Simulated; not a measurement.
# Y2Zn4, PBE: a self-consistent calculation at fixed positions

Program: an electronic-structure code (development build), plane waves with its own PAW datasets. The cell is a known structure type with other elements put in, then strained and with its atoms displaced. It was generated, and needn't be a real material.

## Input

Lengths are in Å, energies in eV and positions fractional. Keys for the starting density, mixing and convergence are left out.

```yaml
crystal:
  lattice:
    - [-2.347099, 3.77272, 3.897915]
    - [4.725217, 0.011258, 0.007845]
    - [2.365132, 3.776423, -3.890603]
  atoms:
    - { symbol: "Y", position: [0.859989, 0.592023, 0.721361] }
    - { symbol: "Y", position: [0.14247, 0.50019, 0.304522] }
    - { symbol: Zn, position: [0.230989, 0.131231, 0.923333] }
    - { symbol: Zn, position: [0.614594, 0.177242, 0.248134] }
    - { symbol: Zn, position: [0.793313, 0.909832, 0.090422] }
    - { symbol: Zn, position: [0.42928, 0.828228, 0.674656] }
kpoints:
  mp_grid: { grid: [4, 5, 4], shift: [0.5, 0.0, 0.0] }
magnetization:
  spin_polarized: false
scf:
  occupations: { method: fermi_dirac }
  lower_state_search: "off"
hamiltonian:
  pseudopotentials: { kind: paw }
  xc: pbe
basis:
  ecutwfc: 420
```

## Result

- Free energy: -20974.5320 eV per cell, -3495.7553 eV per atom (its zero depends on the PAW datasets)
- Energy extrapolated to zero smearing: -20974.4600 eV per cell
- Valence electrons: 70
- k-points at the start of the run: 40
- Spin: not polarised

Electrons near each atom are the smooth valence density's integral over a sphere (radii in Å: Y 1.40, Zn 1.40). The spheres may overlap, only waves up to 11 Å⁻¹ are summed, and the values aren't ionic charges.

| Atom | Electrons |
|---|---|
| Y 1 | 8.78 |
| Y 2 | 8.81 |
| Zn 3 | 11.22 |
| Zn 4 | 11.28 |
| Zn 5 | 11.23 |
| Zn 6 | 11.14 |

Long-wave Fourier components of the smooth valence density, as its integral over the cell times exp(-iG·r), in electrons:

| h k l | d, Å | Re | Im |
|---|---|---|---|
| 1 0 0 | 5.428 | -2.84 | 2.05 |
| 0 0 1 | 5.418 | 9.35 | -1.62 |
| 0 1 0 | 4.047 | 11.0 | 1.76 |
| 1 -1 -1 | 4.035 | 9.04 | -7.97 |
| 0 1 1 | 4.014 | 0.11 | -7.34 |
| 1 -1 0 | 3.997 | -6.83 | 1.31 |
| 1 0 -1 | 3.898 | -4.42 | 3.28 |
| 1 0 1 | 3.775 | 14.3 | 1.02 |
| 1 1 0 | 2.802 | -13.3 | 3.58 |
| 0 1 -1 | 2.793 | 22.3 | -4.65 |
| 1 -1 -2 | 2.791 | 11.7 | -2.30 |
| 2 -1 -1 | 2.788 | -24.6 | -2.25 |
| 1 1 1 | 2.767 | 22.1 | -1.42 |
| 0 1 2 | 2.761 | 22.7 | -7.27 |

This state isn't known to be the ground state.
